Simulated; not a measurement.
# CH4, CAM-B3LYP: a self-consistent calculation at fixed positions

Program: an electronic-structure code (development build), plane waves with its own PAW datasets. The system is an isolated atom, molecule or cluster in a periodic box.

## Input

Lengths are in Å, energies in eV and positions fractional. Keys for the starting density, mixing and convergence are left out.

```yaml
crystal:
  lattice:
    - [9.202438, 0.0, 0.0]
    - [0.0, 9.108687, 0.0]
    - [0.0, 0.0, 8.945315]
  atoms:
    - { symbol: C, position: [0.529988775, 0.508701708, 0.485471641] }
    - { symbol: H, position: [0.407572454, 0.495302251, 0.510655632] }
    - { symbol: H, position: [0.592427546, 0.499689232, 0.580712308] }
    - { symbol: H, position: [0.541303108, 0.588232595, 0.421513012] }
    - { symbol: H, position: [0.551587112, 0.411767405, 0.419287692] }
kpoints:
  mp_grid: { grid: [1, 1, 1], shift: [0, 0, 0] }
magnetization:
  spin_polarized: false
scf:
  occupations: { method: fixed }
hamiltonian:
  pseudopotentials: { kind: paw }
  xc: cam_b3lyp
basis:
  ecutwfc: 420
```

## Result

- Free energy: -316.0417 eV per cell, -63.2083 eV per atom (its zero depends on the PAW datasets)
- Valence electrons: 8
- k-points at the start of the run: 1
- Spin: not polarised

Electrons near each atom are the smooth valence density's integral over a sphere (radii in Å: C 1.06, H 0.66). The spheres may overlap, only waves up to 11 Å⁻¹ are summed, and the values aren't ionic charges.

| Atom | Electrons |
|---|---|
| C 1 | 4.79 |
| H 2 | 0.80 |
| H 3 | 0.95 |
| H 4 | 1.11 |
| H 5 | 0.89 |

Long-wave Fourier components of the smooth valence density, as its integral over the cell times exp(-iG·r), in electrons:

| h k l | d, Å | Re | Im |
|---|---|---|---|
| 1 0 0 | 9.202 | -7.15 | 1.25 |
| 0 1 0 | 9.109 | -7.30 | 0.18 |
| 0 0 1 | 8.945 | -7.22 | -0.72 |
| 1 1 0 | 6.474 | 6.51 | -1.30 |
| 1 -1 0 | 6.474 | 6.55 | -0.93 |
| 1 0 1 | 6.414 | 6.58 | -0.35 |
| 1 0 -1 | 6.414 | 6.35 | -1.79 |
| 0 1 1 | 6.382 | 6.62 | 0.40 |
| 0 1 -1 | 6.382 | 6.62 | -0.75 |
| 1 1 1 | 5.244 | -5.98 | 0.54 |
| 1 1 -1 | 5.244 | -5.81 | 1.72 |
| 1 -1 1 | 5.244 | -6.02 | 0.22 |
| 1 -1 -1 | 5.244 | -5.88 | 1.35 |
| 2 0 0 | 4.601 | 5.08 | -2.08 |

This state isn't known to be the ground state.
